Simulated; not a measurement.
# Ga2Se4Cd, PBE: a self-consistent calculation at fixed positions

Program: an electronic-structure code (development build), plane waves with its own PAW datasets. The cell is strained, with displaced atoms. It was generated, and needn't be a real material.

## Input

Lengths are in Å, energies in eV and positions fractional. Keys for the starting density, mixing and convergence are left out.

```yaml
crystal:
  lattice:
    - [0.095344, 5.283075, -0.274273]
    - [5.425445, 0.095344, -0.0078]
    - [2.767939, 2.954517, -5.139156]
  atoms:
    - { symbol: Ga, position: [0.754367, 0.256723, 0.49247] }
    - { symbol: Se, position: [0.372971, 0.431465, 0.718757] }
    - { symbol: Se, position: [0.569088, 0.078798, 0.293688] }
    - { symbol: Se, position: [0.926725, 0.859844, 0.701788] }
    - { symbol: Se, position: [0.142738, 0.619223, 0.303229] }
    - { symbol: Ga, position: [0.521849, 0.502772, 0.990894] }
    - { symbol: Cd, position: [0.990894, 0.0037, 0.990815] }
kpoints:
  mp_grid: { grid: [4, 4, 4], shift: [0.5, 0.0, 0.0] }
magnetization:
  spin_polarized: false
scf:
  occupations: { method: fermi_dirac }
  lower_state_search: "off"
hamiltonian:
  pseudopotentials: { kind: paw }
  xc: pbe
basis:
  ecutwfc: 420
```

## Result

- Free energy: -37698.4883 eV per cell, -5385.4983 eV per atom (its zero depends on the PAW datasets)
- Energy extrapolated to zero smearing: -37698.4882 eV per cell
- Valence electrons: 110
- k-points at the start of the run: 32
- Spin: not polarised

Electrons near each atom are the smooth valence density's integral over a sphere (radii in Å: Ga 1.40, Se 1.40, Cd 1.40). The spheres may overlap, only waves up to 11 Å⁻¹ are summed, and the values aren't ionic charges.

| Atom | Electrons |
|---|---|
| Ga 1 | 12.39 |
| Se 2 | 15.29 |
| Se 3 | 15.31 |
| Se 4 | 15.30 |
| Se 5 | 15.24 |
| Ga 6 | 12.43 |
| Cd 7 | 19.13 |

Long-wave Fourier components of the smooth valence density, as its integral over the cell times exp(-iG·r), in electrons:

| h k l | d, Å | Re | Im |
|---|---|---|---|
| 0 0 1 | 4.978 | 2.00 | 1.46 |
| 1 0 1 | 4.865 | 4.02 | 0.03 |
| 0 1 1 | 4.762 | 3.74 | 1.85 |
| 0 1 0 | 4.762 | 3.66 | -3.55 |
| 1 0 0 | 4.461 | 4.91 | 4.73 |
| 1 1 1 | 3.844 | 13.6 | 1.04 |
| 1 -1 0 | 3.710 | 13.3 | 0.36 |
| 1 1 2 | 3.162 | 30.5 | -39.5 |
| 1 -1 1 | 3.086 | 34.8 | 43.1 |
| 1 0 2 | 2.949 | 8.23 | 13.8 |
| 1 1 0 | 2.936 | 31.4 | 38.5 |
| 1 -1 -1 | 2.875 | 30.9 | -40.4 |
| 0 1 2 | 2.831 | 7.17 | -12.4 |
| 0 1 -1 | 2.830 | 6.34 | 10.3 |

This state isn't known to be the ground state.
